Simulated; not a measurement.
# RbCdMg3, HSE06 with spin-orbit coupling: a self-consistent calculation at fixed positions

Program: an electronic-structure code (development build), plane waves with its own PAW datasets. The cell is a known structure type with other elements put in, at an estimated volume. It was generated, and needn't be a real material.

## Input

Lengths are in Å, energies in eV and positions fractional. Keys for the starting density, mixing and convergence are left out.

```yaml
crystal:
  lattice:
    - [4.703245, 0.0, 0.0]
    - [0.0, 4.703245, 0.0]
    - [0.0, 0.0, 4.703245]
  atoms:
    - { symbol: Rb, position: [0.0, 0.0, 0.0] }
    - { symbol: Cd, position: [0.5, 0.5, 0.5] }
    - { symbol: Mg, position: [0.0, 0.5, 0.5] }
    - { symbol: Mg, position: [0.5, 0.0, 0.5] }
    - { symbol: Mg, position: [0.5, 0.5, 0.0] }
kpoints:
  mp_grid: { grid: [2, 2, 2], shift: [0, 0, 0] }
magnetization:
  noncollinear: true
  spin_orbit: true
scf:
  occupations: { method: fermi_dirac }
hamiltonian:
  pseudopotentials: { kind: paw_fr }
  xc: hse06
basis:
  ecutwfc: 420
```

## Result

The hybrid ran on the mesh above. Its free energy and density were then corrected to a 4×4×4 mesh, by adding the change that a PBE run showed between the two meshes.

- Free energy: -17293.9993 eV per cell, -3458.7999 eV per atom (its zero depends on the PAW datasets)
- Valence electrons: 59
- k-points at the start of the run: 4
- Spin: spinor wavefunctions, with every site's spin moment under 0.01 μB

Electrons near each atom are the smooth valence density's integral over a sphere (radii in Å: Rb 1.40, Cd 1.40, Mg 1.40). The spheres may overlap, only waves up to 11 Å⁻¹ are summed, and the values aren't ionic charges.

| Atom | Electrons |
|---|---|
| Rb 1 | 7.57 |
| Cd 2 | 19.48 |
| Mg 3 | 9.32 |
| Mg 4 | 9.32 |
| Mg 5 | 9.32 |

Long-wave Fourier components of the smooth valence density, as its integral over the cell times exp(-iG·r), in electrons:

| h k l | d, Å | Re | Im |
|---|---|---|---|
| 0 0 1 | 4.703 | -19.1 | 0.00 |
| 0 1 0 | 4.703 | -19.1 | 0.00 |
| 1 0 0 | 4.703 | -19.1 | 0.00 |
| 0 1 1 | 3.326 | 11.7 | 0.00 |
| 0 1 -1 | 3.326 | 11.7 | 0.00 |
| 1 0 1 | 3.326 | 11.7 | 0.00 |
| 1 0 -1 | 3.326 | 11.7 | 0.00 |
| 1 1 0 | 3.326 | 11.7 | 0.00 |
| 1 -1 0 | 3.326 | 11.7 | 0.00 |
| 1 1 1 | 2.715 | 11.5 | 0.00 |
| 1 1 -1 | 2.715 | 11.5 | 0.00 |
| 1 -1 1 | 2.715 | 11.5 | 0.00 |
| 1 -1 -1 | 2.715 | 11.5 | 0.00 |
| 0 0 2 | 2.352 | 32.4 | 0.00 |

This state isn't known to be the ground state.
